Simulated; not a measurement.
# PdRb2Br6, PBE: a self-consistent calculation at fixed positions

Program: an electronic-structure code (development build), plane waves with its own PAW datasets. The cell is a known structure type with other elements put in, at an estimated volume. It was generated, and needn't be a real material.

## Input

Lengths are in Å, energies in eV and positions fractional. Keys for the starting density, mixing and convergence are left out.

```yaml
crystal:
  lattice:
    - [0.0, 5.218377, 5.218377]
    - [5.218377, 0.0, 5.218377]
    - [5.218377, 5.218377, 0.0]
  atoms:
    - { symbol: Pd, position: [0.0, 0.0, 0.0] }
    - { symbol: Rb, position: [0.25, 0.25, 0.25] }
    - { symbol: Rb, position: [0.75, 0.75, 0.75] }
    - { symbol: Br, position: [0.76, 0.24, 0.24] }
    - { symbol: Br, position: [0.24, 0.76, 0.24] }
    - { symbol: Br, position: [0.24, 0.76, 0.76] }
    - { symbol: Br, position: [0.76, 0.24, 0.76] }
    - { symbol: Br, position: [0.24, 0.24, 0.76] }
    - { symbol: Br, position: [0.76, 0.76, 0.24] }
kpoints:
  mp_grid: { grid: [3, 3, 3], shift: [0.0, 0.0, 0.0] }
magnetization:
  spin_polarized: false
scf:
  occupations: { method: fermi_dirac }
  lower_state_search: "off"
hamiltonian:
  pseudopotentials: { kind: paw }
  xc: pbe
basis:
  ecutwfc: 420
```

## Result

- Free energy: -30215.4894 eV per cell, -3357.2766 eV per atom (its zero depends on the PAW datasets)
- Energy extrapolated to zero smearing: -30215.4799 eV per cell
- Valence electrons: 78
- k-points at the start of the run: 4
- Spin: not polarised

Electrons near each atom are the smooth valence density's integral over a sphere (radii in Å: Pd 1.40, Rb 1.40, Br 1.40). The spheres may overlap, only waves up to 11 Å⁻¹ are summed, and the values aren't ionic charges.

| Atom | Electrons |
|---|---|
| Pd 1 | 17.29 |
| Rb 2 | 7.44 |
| Rb 3 | 7.44 |
| Br 4 | 6.04 |
| Br 5 | 6.04 |
| Br 6 | 6.04 |
| Br 7 | 6.04 |
| Br 8 | 6.04 |
| Br 9 | 6.04 |

Long-wave Fourier components of the smooth valence density, as its integral over the cell times exp(-iG·r), in electrons:

| h k l | d, Å | Re | Im |
|---|---|---|---|
| 0 1 0 | 6.026 | 18.0 | 0.00 |
| 1 0 0 | 6.026 | 18.0 | 0.00 |
| 1 1 1 | 6.026 | 18.0 | 0.00 |
| 0 0 1 | 6.026 | 18.0 | 0.00 |
| 0 1 1 | 5.218 | 12.4 | 0.00 |
| 1 0 1 | 5.218 | 12.4 | 0.00 |
| 1 1 0 | 5.218 | 12.4 | 0.00 |
| 1 -1 0 | 3.690 | 15.7 | 0.00 |
| 0 1 -1 | 3.690 | 15.7 | 0.00 |
| 1 0 -1 | 3.690 | 15.7 | 0.00 |
| 1 2 1 | 3.690 | 15.7 | 0.00 |
| 2 1 1 | 3.690 | 15.7 | 0.00 |
| 1 1 2 | 3.690 | 15.7 | 0.00 |
| 0 2 1 | 3.147 | 11.5 | 0.00 |

This state isn't known to be the ground state.
